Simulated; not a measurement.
# Ni4F4Zr3C3, LDA: a self-consistent calculation at fixed positions

Program: an electronic-structure code (development build), plane waves with its own PAW datasets. The cell is a known structure type with other elements put in, then strained and with its atoms displaced. It was generated, and needn't be a real material.

## Input

Lengths are in Å, energies in eV and positions fractional. Keys for the starting density, mixing and convergence are left out.

```yaml
crystal:
  lattice:
    - [0.022407, 3.6258, 0.00908]
    - [3.465811, 0.022407, -0.049739]
    - [1.923301, 1.791392, -12.520242]
  atoms:
    - { symbol: Ni, position: [0.096632, 0.598399, 0.794953] }
    - { symbol: Ni, position: [0.594233, 0.106786, 0.794568] }
    - { symbol: Ni, position: [0.896207, 0.393696, 0.203565] }
    - { symbol: Ni, position: [0.408664, 0.907921, 0.205834] }
    - { symbol: F, position: [0.148112, 0.143854, 0.704594] }
    - { symbol: F, position: [0.854436, 0.864449, 0.288943] }
    - { symbol: F, position: [0.551572, 0.558621, 0.885871] }
    - { symbol: F, position: [0.443437, 0.444044, 0.1175] }
    - { symbol: Zr, position: [0.981601, 0.994637, 0.00158] }
    - { symbol: C, position: [0.215121, 0.198963, 0.590046] }
    - { symbol: C, position: [0.786041, 0.797097, 0.406852] }
    - { symbol: C, position: [0.498757, 0.500996, 0.999263] }
    - { symbol: Zr, position: [0.291634, 0.29703, 0.402927] }
    - { symbol: Zr, position: [0.711114, 0.704213, 0.599917] }
kpoints:
  mp_grid: { grid: [5, 5, 2], shift: [0.0, 0.5, 0.0] }
magnetization:
  spin_polarized: false
scf:
  occupations: { method: fermi_dirac, width: 0.0169 }
  lower_state_search: "off"
hamiltonian:
  pseudopotentials: { kind: paw }
  xc: lda
basis:
  ecutwfc: 420
```

## Result

- Free energy: -39212.1298 eV per cell, -2800.8664 eV per atom (its zero depends on the PAW datasets)
- Energy extrapolated to zero smearing: -39212.1237 eV per cell
- Valence electrons: 148
- k-points at the start of the run: 26
- Spin: not polarised

Electrons near each atom are the smooth valence density's integral over a sphere (radii in Å: Ni 1.38, F 0.96, Zr 1.40, C 1.06). The spheres may overlap, only waves up to 11 Å⁻¹ are summed, and the values aren't ionic charges.

| Atom | Electrons |
|---|---|
| Ni 1 | 17.89 |
| Ni 2 | 17.89 |
| Ni 3 | 17.97 |
| Ni 4 | 17.96 |
| F 5 | 6.87 |
| F 6 | 6.86 |
| F 7 | 6.90 |
| F 8 | 6.87 |
| Zr 9 | 10.00 |
| C 10 | 4.04 |
| C 11 | 3.93 |
| C 12 | 4.38 |
| Zr 13 | 9.99 |
| Zr 14 | 9.97 |

Long-wave Fourier components of the smooth valence density, as its integral over the cell times exp(-iG·r), in electrons:

| h k l | d, Å | Re | Im |
|---|---|---|---|
| 0 0 1 | 12.496 | 16.6 | -0.14 |
| 0 0 2 | 6.248 | -43.4 | -0.89 |
| 0 0 3 | 4.165 | -28.3 | 0.15 |
| 1 0 0 | 3.591 | -2.73 | 1.37 |
| 1 0 1 | 3.585 | -1.48 | 1.72 |
| 0 1 1 | 3.445 | -3.34 | -1.35 |
| 0 1 0 | 3.418 | -1.27 | -1.47 |
| 1 0 -1 | 3.331 | -6.08 | 0.78 |
| 1 0 2 | 3.318 | -2.43 | -0.53 |
| 0 1 2 | 3.232 | -5.53 | 0.59 |
| 0 1 -1 | 3.167 | -4.64 | 1.39 |
| 0 0 4 | 3.124 | 14.5 | 1.02 |
| 1 0 -2 | 2.942 | -2.44 | 0.16 |
| 1 0 3 | 2.927 | -2.19 | -0.44 |

This state isn't known to be the ground state.
